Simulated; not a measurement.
# O4Zr2, PBE: a self-consistent calculation at fixed positions

Program: an electronic-structure code (development build), plane waves with its own PAW datasets. The cell is strained, with displaced atoms. It was generated, and needn't be a real material.

## Input

Lengths are in Å, energies in eV and positions fractional. Keys for the starting density, mixing and convergence are left out.

```yaml
crystal:
  lattice:
    - [3.559819, 0.006786, 0.000109]
    - [0.006786, 3.543335, 0.004852]
    - [0.000158, 0.006997, 5.121517]
  atoms:
    - { symbol: O, position: [0.284474, 0.230565, 0.468984] }
    - { symbol: O, position: [0.254484, 0.269224, 0.920583] }
    - { symbol: O, position: [0.732589, 0.732841, 0.563911] }
    - { symbol: O, position: [0.759624, 0.749944, 0.039013] }
    - { symbol: Zr, position: [0.726066, 0.265036, 0.246545] }
    - { symbol: Zr, position: [0.222616, 0.780302, 0.758734] }
kpoints:
  mp_grid: { grid: [5, 5, 4], shift: [0.0, 0.0, 0.0] }
magnetization:
  spin_polarized: false
scf:
  occupations: { method: fermi_dirac }
  lower_state_search: "off"
hamiltonian:
  pseudopotentials: { kind: paw }
  xc: pbe
total_charge: 1
basis:
  ecutwfc: 420
```

## Result

- Free energy: -10658.4983 eV per cell, -1776.4164 eV per atom (its zero depends on the PAW datasets)
- Energy extrapolated to zero smearing: -10658.4232 eV per cell
- Valence electrons: 47
- k-points at the start of the run: 51
- Spin: not polarised

Electrons near each atom are the smooth valence density's integral over a sphere (radii in Å: O 0.95, Zr 1.40). The spheres may overlap, only waves up to 11 Å⁻¹ are summed, and the values aren't ionic charges.

| Atom | Electrons |
|---|---|
| O 1 | 5.71 |
| O 2 | 5.79 |
| O 3 | 5.70 |
| O 4 | 5.75 |
| Zr 5 | 10.20 |
| Zr 6 | 10.62 |

Long-wave Fourier components of the smooth valence density, as its integral over the cell times exp(-iG·r), in electrons:

| h k l | d, Å | Re | Im |
|---|---|---|---|
| 0 0 1 | 5.122 | 0.41 | 2.42 |
| 1 0 0 | 3.560 | -1.28 | 0.09 |
| 0 1 0 | 3.543 | 0.14 | -0.01 |
| 1 0 1 | 2.923 | 13.5 | 2.11 |
| 1 0 -1 | 2.923 | -10.3 | -1.30 |
| 0 1 1 | 2.918 | -11.1 | 1.92 |
| 0 1 -1 | 2.910 | 10.1 | -0.20 |
| 0 0 2 | 2.561 | 2.56 | 0.46 |
| 1 1 0 | 2.516 | -6.25 | 0.53 |
| 1 -1 0 | 2.506 | 6.58 | -4.02 |
| 1 1 1 | 2.260 | 0.88 | -0.41 |
| 1 1 -1 | 2.256 | -0.07 | 2.46 |
| 1 -1 -1 | 2.253 | -0.27 | -0.52 |
| 1 -1 1 | 2.250 | -0.26 | 2.81 |

This state isn't known to be the ground state.
